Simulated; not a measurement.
# Si2Pt2Th, PBE: a self-consistent calculation at fixed positions

Program: an electronic-structure code (development build), plane waves with its own PAW datasets. The cell matches entry 1538199 of the Crystallography Open Database, at 0.982 times its volume per atom.

## Input

Lengths are in Å, energies in eV and positions fractional. Keys for the starting density, mixing and convergence are left out.

```yaml
crystal:
  lattice:
    - [0.0, 4.228863, 0.0]
    - [4.228863, 0.0, 0.0]
    - [2.114432, 2.114432, -4.862035]
  atoms:
    - { symbol: Si, position: [0.375, 0.375, 0.25] }
    - { symbol: Si, position: [0.625, 0.625, 0.75] }
    - { symbol: Pt, position: [0.75, 0.25, 0.5] }
    - { symbol: Pt, position: [0.25, 0.75, 0.5] }
    - { symbol: Th, position: [0.0, 0.0, 0.0] }
kpoints:
  mp_grid: { grid: [5, 5, 4], shift: [0.5, 0.5, 0.5] }
magnetization:
  spin_polarized: false
scf:
  occupations: { method: fermi_dirac }
  lower_state_search: "off"
hamiltonian:
  pseudopotentials: { kind: paw }
  xc: pbe
basis:
  ecutwfc: 420
```

## Result

- Free energy: -39556.3171 eV per cell, -7911.2634 eV per atom (its zero depends on the PAW datasets)
- Energy extrapolated to zero smearing: -39556.2786 eV per cell
- Valence electrons: 56
- k-points at the start of the run: 30
- Spin: not polarised

Electrons near each atom are the smooth valence density's integral over a sphere (radii in Å: Si 1.40, Pt 1.40, Th 1.40). The spheres may overlap, only waves up to 11 Å⁻¹ are summed, and the values aren't ionic charges.

| Atom | Electrons |
|---|---|
| Si 1 | 3.90 |
| Si 2 | 3.90 |
| Pt 3 | 17.32 |
| Pt 4 | 17.32 |
| Th 5 | 8.54 |

Long-wave Fourier components of the smooth valence density, as its integral over the cell times exp(-iG·r), in electrons:

| h k l | d, Å | Re | Im |
|---|---|---|---|
| 0 0 1 | 4.862 | -21.8 | 0.00 |
| 0 1 1 | 3.878 | 3.17 | 0.00 |
| 1 0 1 | 3.878 | 3.17 | 0.00 |
| 0 1 0 | 3.878 | 3.17 | 0.00 |
| 1 0 0 | 3.878 | 3.17 | 0.00 |
| 1 1 1 | 2.990 | -15.8 | 0.00 |
| 1 -1 0 | 2.990 | -15.9 | 0.00 |
| 0 1 2 | 2.573 | 3.44 | 0.00 |
| 0 1 -1 | 2.573 | 3.44 | 0.00 |
| 1 0 2 | 2.573 | 3.44 | 0.00 |
| 1 0 -1 | 2.573 | 3.44 | 0.00 |
| 1 1 0 | 2.547 | 20.8 | 0.00 |
| 1 1 2 | 2.547 | 20.8 | 0.00 |
| 1 -1 1 | 2.547 | 20.8 | 0.00 |

This state isn't known to be the ground state.
